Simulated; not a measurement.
# CRh2B2Ce, a composed functional: a self-consistent calculation at fixed positions

Program: an electronic-structure code (development build), plane waves with its own PAW datasets. The cell is strained, with displaced atoms. It was generated, and needn't be a real material.

## Input

Lengths are in Å, energies in eV and positions fractional. Keys for the starting density, mixing and convergence are left out.

```yaml
crystal:
  lattice:
    - [0.082873, 3.867643, -0.049581]
    - [3.830088, 0.082873, -0.118737]
    - [2.113684, 2.040902, -5.124641]
  atoms:
    - { symbol: C, position: [0.989244, 0.011886, 0.005921] }
    - { symbol: Rh, position: [0.732261, 0.2516, 0.491961] }
    - { symbol: Rh, position: [0.308024, 0.749115, 0.470741] }
    - { symbol: B, position: [0.140357, 0.141031, 0.693279] }
    - { symbol: B, position: [0.857597, 0.839627, 0.32226] }
    - { symbol: Ce, position: [0.489019, 0.512726, 0.013639] }
kpoints:
  mp_grid: { grid: [3, 3, 2], shift: [0, 0, 0] }
magnetization:
  spin_polarized: false
scf:
  occupations: { method: fermi_dirac }
hamiltonian:
  pseudopotentials: { kind: paw }
  xc: { exchange: pbesol, correlation: pbesol, exx: { coeff: 0.092 } }
basis:
  ecutwfc: 420
```

## Result

The hybrid ran on the mesh above. Its free energy and density were then corrected to a 5×5×4 mesh, by adding the change that a PBEsol run showed between the two meshes.

- Free energy: -19742.7699 eV per cell, -3290.4617 eV per atom (its zero depends on the PAW datasets)
- Valence electrons: 56
- k-points at the start of the run: 10
- Spin: not polarised

Electrons near each atom are the smooth valence density's integral over a sphere (radii in Å: C 1.06, Rh 1.40, B 1.15, Ce 1.40). The spheres may overlap, only waves up to 11 Å⁻¹ are summed, and the values aren't ionic charges.

| Atom | Electrons |
|---|---|
| C 1 | 3.97 |
| Rh 2 | 16.85 |
| Rh 3 | 16.87 |
| B 4 | 3.22 |
| B 5 | 3.57 |
| Ce 6 | 9.30 |

Long-wave Fourier components of the smooth valence density, as its integral over the cell times exp(-iG·r), in electrons:

| h k l | d, Å | Re | Im |
|---|---|---|---|
| 0 0 1 | 5.032 | -18.6 | -4.09 |
| 0 1 1 | 3.648 | 0.51 | 0.89 |
| 1 0 1 | 3.636 | 2.66 | 0.06 |
| 1 0 0 | 3.579 | -6.62 | 0.53 |
| 0 1 0 | 3.502 | -1.17 | 0.39 |
| 1 1 1 | 2.776 | -11.3 | -0.21 |
| 1 -1 0 | 2.662 | -10.7 | 3.02 |
| 0 1 2 | 2.602 | -5.90 | 0.02 |
| 1 0 2 | 2.564 | -5.18 | 0.31 |
| 0 0 2 | 2.516 | 21.0 | 3.65 |
| 1 0 -1 | 2.504 | 2.25 | -1.69 |
| 1 1 2 | 2.497 | 21.6 | 1.17 |
| 0 1 -1 | 2.448 | -3.83 | -0.17 |
| 1 -1 -1 | 2.379 | 19.3 | -2.90 |

This state isn't known to be the ground state.
